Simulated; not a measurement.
# PdLi2O2, revPBE with spin-orbit coupling: a self-consistent calculation at fixed positions

Program: an electronic-structure code (development build), plane waves with its own PAW datasets. The cell is strained, with displaced atoms. It was generated, and needn't be a real material.

## Input

Lengths are in Å, energies in eV and positions fractional. Keys for the starting density, mixing and convergence are left out.

```yaml
crystal:
  lattice:
    - [-0.037248, 2.89374, -0.00422]
    - [3.816888, -0.046826, -0.002069]
    - [1.892408, 1.430092, -4.692899]
  atoms:
    - { symbol: Pd, position: [0.017157, 0.973459, 0.01024], spin: 1, spin_axis: [0.35989, 0.27197, -0.89248] }
    - { symbol: Li, position: [0.249634, 0.296688, 0.454768] }
    - { symbol: Li, position: [0.745894, 0.774977, 0.513735] }
    - { symbol: O, position: [0.612904, 0.147355, 0.723662] }
    - { symbol: O, position: [0.35803, 0.846012, 0.313151] }
kpoints:
  mp_grid: { grid: [6, 5, 4], shift: [0.0, 0.0, 0.0] }
magnetization:
  noncollinear: true
  spin_orbit: true
scf:
  occupations: { method: fermi_dirac, width: 0.0163 }
hamiltonian:
  pseudopotentials: { kind: paw_fr }
  xc: revpbe
basis:
  ecutwfc: 420
```

## Result

- Free energy: -8529.1569 eV per cell, -1705.8314 eV per atom (its zero depends on the PAW datasets)
- Energy extrapolated to zero smearing: -8529.1569 eV per cell
- Valence electrons: 36
- k-points at the start of the run: 120
- Spin: spinor wavefunctions, with every site's spin moment under 0.01 μB

Electrons near each atom are the smooth valence density's integral over a sphere (radii in Å: Pd 1.40, Li 1.40, O 0.95). The spheres may overlap, only waves up to 11 Å⁻¹ are summed, and the values aren't ionic charges.

| Atom | Electrons |
|---|---|
| Pd 1 | 17.81 |
| Li 2 | 3.80 |
| Li 3 | 4.64 |
| O 4 | 5.76 |
| O 5 | 5.78 |

Long-wave Fourier components of the smooth valence density, as the integral over the cell of the density times exp(-iG·r), in electrons:

| h k l | d, Å | Re | Im |
|---|---|---|---|
| 0 0 1 | 4.690 | 7.23 | -1.07 |
| 0 1 1 | 3.536 | 18.4 | 0.76 |
| 0 1 0 | 3.533 | 18.1 | 2.37 |
| 1 0 1 | 2.767 | 5.94 | -1.82 |
| 1 0 0 | 2.762 | 4.90 | -1.71 |
| 0 1 2 | 2.420 | 3.48 | 1.80 |
| 0 1 -1 | 2.417 | 2.83 | 0.93 |
| 0 0 2 | 2.345 | 6.25 | 0.84 |
| 1 -1 0 | 2.334 | 4.75 | -2.21 |
| 1 1 1 | 2.278 | 5.00 | -0.38 |
| 1 0 2 | 2.127 | 15.5 | -2.62 |
| 1 0 -1 | 2.120 | 14.6 | 0.82 |
| 1 -1 1 | 2.091 | 7.36 | -3.76 |
| 1 -1 -1 | 2.088 | 5.64 | -1.92 |

This state isn't known to be the ground state.
